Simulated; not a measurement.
# C4Mo8, PBE with spin-orbit coupling: a self-consistent calculation at fixed positions

Program: an electronic-structure code (development build), plane waves with its own PAW datasets. The cell matches entry 1539795 of the Crystallography Open Database, at 0.985 times its volume per atom.

## Input

Lengths are in Å, energies in eV and positions fractional. Keys for the starting density, mixing and convergence are left out.

```yaml
crystal:
  lattice:
    - [4.711078, 0.0, 0.0]
    - [0.0, 5.994561, 0.0]
    - [0.0, 0.0, 5.183678]
  atoms:
    - { symbol: C, position: [0.0, 0.375, 0.25] }
    - { symbol: C, position: [0.5, 0.125, 0.75] }
    - { symbol: C, position: [0.0, 0.625, 0.75] }
    - { symbol: C, position: [0.5, 0.875, 0.25] }
    - { symbol: Mo, position: [0.245, 0.125, 0.083] }
    - { symbol: Mo, position: [0.255, 0.375, 0.583] }
    - { symbol: Mo, position: [0.745, 0.375, 0.917] }
    - { symbol: Mo, position: [0.755, 0.125, 0.417] }
    - { symbol: Mo, position: [0.755, 0.875, 0.917] }
    - { symbol: Mo, position: [0.745, 0.625, 0.417] }
    - { symbol: Mo, position: [0.255, 0.625, 0.083] }
    - { symbol: Mo, position: [0.245, 0.875, 0.583] }
kpoints:
  mp_grid: { grid: [4, 3, 4], shift: [0.5, 0.5, 0.0] }
magnetization:
  noncollinear: true
  spin_orbit: true
scf:
  occupations: { method: fermi_dirac }
hamiltonian:
  pseudopotentials: { kind: paw_fr }
  xc: pbe
basis:
  ecutwfc: 420
```

## Result

- Free energy: -40662.9668 eV per cell, -3388.5806 eV per atom (its zero depends on the PAW datasets)
- Energy extrapolated to zero smearing: -40662.8629 eV per cell
- Valence electrons: 128
- k-points at the start of the run: 12
- Spin: spinor wavefunctions, with every site's spin moment under 0.01 μB

Electrons near each atom are the smooth valence density's integral over a sphere (radii in Å: C 1.06, Mo 1.40). The spheres may overlap, only waves up to 11 Å⁻¹ are summed, and the values aren't ionic charges.

| Atom | Electrons |
|---|---|
| C 1 | 4.28 |
| C 2 | 4.28 |
| C 3 | 4.28 |
| C 4 | 4.28 |
| Mo 5 | 13.06 |
| Mo 6 | 13.06 |
| Mo 7 | 13.06 |
| Mo 8 | 13.06 |
| Mo 9 | 13.06 |
| Mo 10 | 13.06 |
| Mo 11 | 13.06 |
| Mo 12 | 13.06 |

Long-wave Fourier components of the smooth valence density, as its integral over the cell times exp(-iG·r), in electrons:

| h k l | d, Å | Re | Im |
|---|---|---|---|
| 1 1 0 | 3.704 | -6.16 | 0.00 |
| 1 -1 0 | 3.704 | -6.16 | 0.00 |
| 1 1 1 | 3.014 | -7.26 | 0.00 |
| 1 1 -1 | 3.014 | 7.26 | 0.00 |
| 1 -1 1 | 3.014 | 7.26 | 0.00 |
| 1 -1 -1 | 3.014 | -7.26 | 0.00 |
| 0 2 1 | 2.595 | -17.8 | 0.00 |
| 0 2 -1 | 2.595 | 17.8 | 0.00 |
| 0 0 2 | 2.592 | 18.2 | 0.00 |
| 2 0 0 | 2.356 | -38.2 | 0.00 |
| 1 2 1 | 2.273 | -37.2 | 0.00 |
| 1 2 -1 | 2.273 | -37.2 | 0.00 |
| 1 -2 1 | 2.273 | 37.2 | 0.00 |
| 1 -2 -1 | 2.273 | 37.2 | 0.00 |

This state isn't known to be the ground state.
